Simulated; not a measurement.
# Cu2S4, r2SCAN: a self-consistent calculation at fixed positions

Program: an electronic-structure code (development build), plane waves with its own PAW datasets. The cell is a known structure type with other elements put in, at an estimated volume. It was generated, and needn't be a real material.

## Input

Lengths are in Å, energies in eV and positions fractional. Keys for the starting density, mixing and convergence are left out.

```yaml
crystal:
  lattice:
    - [1.69780035, 2.94067213, 5.21950997]
    - [-1.69780035, 2.94067213, 0.0]
    - [1.69780035, 2.94067213, -5.21950997]
  atoms:
    - { symbol: Cu, position: [0.0, 0.0, 0.0] }
    - { symbol: Cu, position: [0.5, 0.0, 0.5] }
    - { symbol: S, position: [0.0351, 0.3334, 0.2982] }
    - { symbol: S, position: [0.5351, 0.3334, 0.7982] }
    - { symbol: S, position: [0.4649, 0.6666, 0.2018] }
    - { symbol: S, position: [0.9649, 0.6666, 0.7018] }
kpoints:
  mp_grid: { grid: [4, 6, 4], shift: [0.0, 0.5, 0.0] }
magnetization:
  spin_polarized: true
scf:
  occupations: { method: fermi_dirac }
hamiltonian:
  pseudopotentials: { kind: paw }
  xc: r2scan
basis:
  ecutwfc: 500
```

## Result

- Free energy: -16884.5843 eV per cell, -2814.0974 eV per atom (its zero depends on the PAW datasets)
- Energy extrapolated to zero smearing: -16884.5146 eV per cell
- Valence electrons: 62
- k-points at the start of the run: 48
- Spin: collinear, with every site's spin moment under 0.01 μB

Electrons near each atom are the smooth valence density's integral over a sphere (radii in Å: Cu 1.40, S 1.32). The spheres may overlap, only waves up to 11 Å⁻¹ are summed, and the values aren't ionic charges.

| Atom | Electrons |
|---|---|
| Cu 1 | 18.68 |
| Cu 2 | 18.68 |
| S 3 | 5.15 |
| S 4 | 5.15 |
| S 5 | 5.15 |
| S 6 | 5.15 |

Long-wave Fourier components of the smooth valence density, as the integral over the cell of the density times exp(-iG·r), in electrons:

| h k l | d, Å | Re | Im |
|---|---|---|---|
| 1 0 -1 | 5.220 | 32.8 | 0.00 |
| 0 1 0 | 2.941 | 23.8 | 0.00 |
| 1 0 1 | 2.941 | 23.8 | 0.00 |
| 1 1 1 | 2.941 | 23.8 | 0.00 |
| 2 0 -2 | 2.610 | 19.4 | 0.00 |
| 0 0 2 | 2.562 | 20.7 | 0.00 |
| 1 1 -1 | 2.562 | 33.3 | 0.00 |
| 2 0 0 | 2.562 | 33.3 | 0.00 |
| 1 -1 -1 | 2.562 | 20.7 | 0.00 |
| 0 1 2 | 2.562 | 33.3 | 0.00 |
| 2 1 0 | 2.562 | 20.7 | 0.00 |
| 1 0 -3 | 1.952 | 23.9 | 0.00 |
| 2 1 -2 | 1.952 | 23.3 | 0.00 |
| 2 -1 -2 | 1.952 | 23.9 | 0.00 |

This state isn't known to be the ground state.
